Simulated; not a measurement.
# Cd2W2O6, r2SCAN: a self-consistent calculation at fixed positions

Program: an electronic-structure code (development build), plane waves with its own PAW datasets. The cell is a known structure type with other elements put in, at an estimated volume. It was generated, and needn't be a real material.

## Input

Lengths are in Å, energies in eV and positions fractional. Keys for the starting density, mixing and convergence are left out.

```yaml
crystal:
  lattice:
    - [2.384147, -1.757748, -4.380289]
    - [0.0, 2.962063, -4.380289]
    - [3.479748, 1.757748, 4.380289]
  atoms:
    - { symbol: Cd, position: [0.342, 0.342, 0.026] }
    - { symbol: Cd, position: [0.658, 0.658, 0.974] }
    - { symbol: W, position: [0.156, 0.156, 0.468] }
    - { symbol: W, position: [0.844, 0.844, 0.532] }
    - { symbol: O, position: [0.54, 0.97, 0.77] }
    - { symbol: O, position: [0.26, 0.54, 0.77] }
    - { symbol: O, position: [0.97, 0.26, 0.77] }
    - { symbol: O, position: [0.46, 0.03, 0.23] }
    - { symbol: O, position: [0.74, 0.46, 0.23] }
    - { symbol: O, position: [0.03, 0.74, 0.23] }
kpoints:
  mp_grid: { grid: [4, 4, 4], shift: [0.0, 0.0, 0.0] }
magnetization:
  spin_polarized: false
scf:
  occupations: { method: gaussian, width: 0.0336 }
  lower_state_search: "off"
hamiltonian:
  pseudopotentials: { kind: paw }
  xc: r2scan
basis:
  ecutwfc: 500
```

## Result

- Free energy: -40735.3137 eV per cell, -4073.5314 eV per atom (its zero depends on the PAW datasets)
- Energy extrapolated to zero smearing: -40735.3125 eV per cell
- Valence electrons: 104
- k-points at the start of the run: 14
- Spin: not polarised

Electrons near each atom are the smooth valence density's integral over a sphere (radii in Å: Cd 1.40, W 1.40, O 0.95). The spheres may overlap, only waves up to 11 Å⁻¹ are summed, and the values aren't ionic charges.

| Atom | Electrons |
|---|---|
| Cd 1 | 19.60 |
| Cd 2 | 19.60 |
| W 3 | 12.22 |
| W 4 | 12.22 |
| O 5 | 5.76 |
| O 6 | 5.76 |
| O 7 | 5.76 |
| O 8 | 5.76 |
| O 9 | 5.76 |
| O 10 | 5.76 |

Long-wave Fourier components of the smooth valence density, as its integral over the cell times exp(-iG·r), in electrons:

| h k l | d, Å | Re | Im |
|---|---|---|---|
| 0 0 1 | 5.006 | 16.8 | 0.00 |
| 0 1 0 | 4.380 | -7.32 | 0.00 |
| 1 0 0 | 4.380 | -7.32 | 0.00 |
| 1 1 -1 | 4.380 | -7.32 | 0.00 |
| 1 0 -1 | 3.910 | -25.2 | 0.00 |
| 1 1 0 | 3.910 | -25.2 | 0.00 |
| 0 1 -1 | 3.910 | -25.2 | 0.00 |
| 0 1 1 | 2.904 | -22.8 | 0.00 |
| 1 0 1 | 2.904 | -22.8 | 0.00 |
| 1 1 -2 | 2.904 | -22.8 | 0.00 |
| 2 1 -1 | 2.644 | 26.1 | 0.00 |
| 1 2 -1 | 2.644 | 26.1 | 0.00 |
| 1 -1 0 | 2.644 | 26.1 | 0.00 |
| 1 1 1 | 2.512 | -4.31 | 0.00 |

This state isn't known to be the ground state.
